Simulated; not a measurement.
# Fe2Si2O6, r2SCAN: a self-consistent calculation at fixed positions

Program: an electronic-structure code (development build), plane waves with its own PAW datasets. The cell is disordered. It was generated, and needn't be a real material.

## Input

Lengths are in Å, energies in eV and positions fractional. Keys for the starting density, mixing and convergence are left out.

```yaml
crystal:
  lattice:
    - [4.460825, 0.379576, 0.222682]
    - [0.319949, 4.620001, -0.325911]
    - [-0.051098, 0.361728, 3.771522]
  atoms:
    - { symbol: Fe, position: [0.774039, 0.803263, 0.506669] }
    - { symbol: Fe, position: [0.718495, 0.411296, 0.966783] }
    - { symbol: Si, position: [0.246098, 0.956136, 0.577754] }
    - { symbol: Si, position: [0.145086, 0.653492, 0.020641] }
    - { symbol: O, position: [0.507826, 0.841775, 0.009882] }
    - { symbol: O, position: [0.007352, 0.052856, 0.157559] }
    - { symbol: O, position: [0.31245, 0.25644, 0.899761] }
    - { symbol: O, position: [0.428763, 0.572733, 0.393849] }
    - { symbol: O, position: [0.92897, 0.280145, 0.484916] }
    - { symbol: O, position: [0.512007, 0.216896, 0.389645] }
kpoints:
  mp_grid: { grid: [4, 4, 5], shift: [0.0, 0.5, 0.5] }
magnetization:
  spin_polarized: false
scf:
  occupations: { method: gaussian, width: 0.073 }
  lower_state_search: "off"
hamiltonian:
  pseudopotentials: { kind: paw }
  xc: r2scan
basis:
  ecutwfc: 500
```

## Result

- Free energy: -13640.1984 eV per cell, -1364.0198 eV per atom (its zero depends on the PAW datasets)
- Energy extrapolated to zero smearing: -13640.1879 eV per cell
- Valence electrons: 76
- k-points at the start of the run: 40
- Spin: not polarised

Electrons near each atom are the smooth valence density's integral over a sphere (radii in Å: Fe 1.40, Si 1.40, O 0.95). The spheres may overlap, only waves up to 11 Å⁻¹ are summed, and the values aren't ionic charges.

| Atom | Electrons |
|---|---|
| Fe 1 | 16.15 |
| Fe 2 | 16.14 |
| Si 3 | 4.82 |
| Si 4 | 4.51 |
| O 5 | 5.73 |
| O 6 | 5.80 |
| O 7 | 5.73 |
| O 8 | 5.81 |
| O 9 | 5.68 |
| O 10 | 5.69 |

Long-wave Fourier components of the smooth valence density, as the integral over the cell of the density times exp(-iG·r), in electrons:

| h k l | d, Å | Re | Im |
|---|---|---|---|
| 0 1 0 | 4.590 | -3.24 | -2.39 |
| 1 0 0 | 4.428 | -6.31 | 18.3 |
| 0 0 1 | 3.785 | -1.00 | -4.23 |
| 1 1 0 | 3.453 | 0.77 | -6.57 |
| 1 -1 0 | 2.974 | 10.9 | -3.49 |
| 0 1 1 | 2.946 | -6.31 | -13.8 |
| 1 0 1 | 2.937 | -5.07 | -3.89 |
| 0 1 -1 | 2.895 | -7.03 | -7.43 |
| 1 0 -1 | 2.821 | -3.18 | -4.00 |
| 1 1 1 | 2.611 | 10.6 | -19.2 |
| 1 1 -1 | 2.495 | 7.73 | -7.20 |
| 1 -1 1 | 2.357 | -5.49 | -11.9 |
| 1 -1 -1 | 2.321 | -12.5 | -8.62 |
| 0 2 0 | 2.295 | -9.83 | 12.8 |

This state isn't known to be the ground state. Spin polarisation was switched off, and a magnetic state may lie much lower.
